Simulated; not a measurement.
# LiAl2As6Cl, a composed functional: a self-consistent calculation at fixed positions

Program: an electronic-structure code (development build), plane waves with its own PAW datasets. The cell is a known structure type with other elements put in, then strained and with its atoms displaced. It was generated, and needn't be a real material.

## Input

Lengths are in Å, energies in eV and positions fractional. Keys for the starting density, mixing and convergence are left out.

```yaml
crystal:
  lattice:
    - [5.972289, -0.027439, 0.035151]
    - [-3.009908, 5.216097, -0.008099]
    - [0.049326, 0.015355, 8.313671]
  atoms:
    - { symbol: Li, position: [0.003729, 0.012589, 0.992989] }
    - { symbol: Al, position: [0.322702, 0.663892, 0.998645] }
    - { symbol: Al, position: [0.653971, 0.334018, 0.001711] }
    - { symbol: As, position: [0.991963, 0.623911, 0.147877] }
    - { symbol: As, position: [0.366632, 0.361328, 0.130847] }
    - { symbol: As, position: [0.642362, 0.00919, 0.121145] }
    - { symbol: As, position: [0.355414, 0.996055, 0.867715] }
    - { symbol: As, position: [0.631068, 0.624343, 0.865602] }
    - { symbol: As, position: [0.994127, 0.355673, 0.862133] }
    - { symbol: Cl, position: [0.002839, 0.977338, 0.501615] }
kpoints:
  mp_grid: { grid: [4, 4, 2], shift: [0.0, 0.5, 0.0] }
magnetization:
  spin_polarized: false
scf:
  occupations: { method: fermi_dirac, width: 0.0397 }
  lower_state_search: "off"
hamiltonian:
  pseudopotentials: { kind: paw }
  xc: { exchange: { rpw86: 0.46, b88: 0.54 }, correlation: lda }
basis:
  ecutwfc: 420
```

## Result

- Free energy: -31902.3782 eV per cell, -3190.2378 eV per atom (its zero depends on the PAW datasets)
- Energy extrapolated to zero smearing: -31902.3644 eV per cell
- Valence electrons: 106
- k-points at the start of the run: 16
- Spin: not polarised

Electrons near each atom are the smooth valence density's integral over a sphere (radii in Å: Li 1.40, Al 1.40, As 1.40, Cl 1.28). The spheres may overlap, only waves up to 11 Å⁻¹ are summed, and the values aren't ionic charges.

| Atom | Electrons |
|---|---|
| Li 1 | 3.39 |
| Al 2 | 3.60 |
| Al 3 | 3.92 |
| As 4 | 14.16 |
| As 5 | 14.33 |
| As 6 | 14.29 |
| As 7 | 14.27 |
| As 8 | 14.27 |
| As 9 | 14.20 |
| Cl 10 | 6.08 |

Long-wave Fourier components of the smooth valence density, as its integral over the cell times exp(-iG·r), in electrons:

| h k l | d, Å | Re | Im |
|---|---|---|---|
| 0 0 1 | 8.313 | 57.0 | 0.53 |
| 0 1 0 | 5.202 | -2.53 | -1.72 |
| 1 -1 0 | 5.200 | -1.69 | -1.92 |
| 1 0 0 | 5.159 | -1.27 | 0.60 |
| 1 -1 1 | 4.425 | -10.1 | 1.94 |
| 0 1 1 | 4.417 | -8.40 | -1.73 |
| 1 0 1 | 4.407 | -10.4 | -0.05 |
| 0 1 -1 | 4.402 | -8.75 | -4.29 |
| 1 -1 -1 | 4.392 | -8.04 | 0.23 |
| 1 0 -1 | 4.360 | -11.3 | 1.58 |
| 0 0 2 | 4.157 | 2.36 | 0.34 |
| 1 -1 2 | 3.260 | 7.07 | 2.08 |
| 1 0 2 | 3.256 | 3.27 | 0.90 |
| 0 1 2 | 3.253 | 8.22 | -0.51 |

This state isn't known to be the ground state.
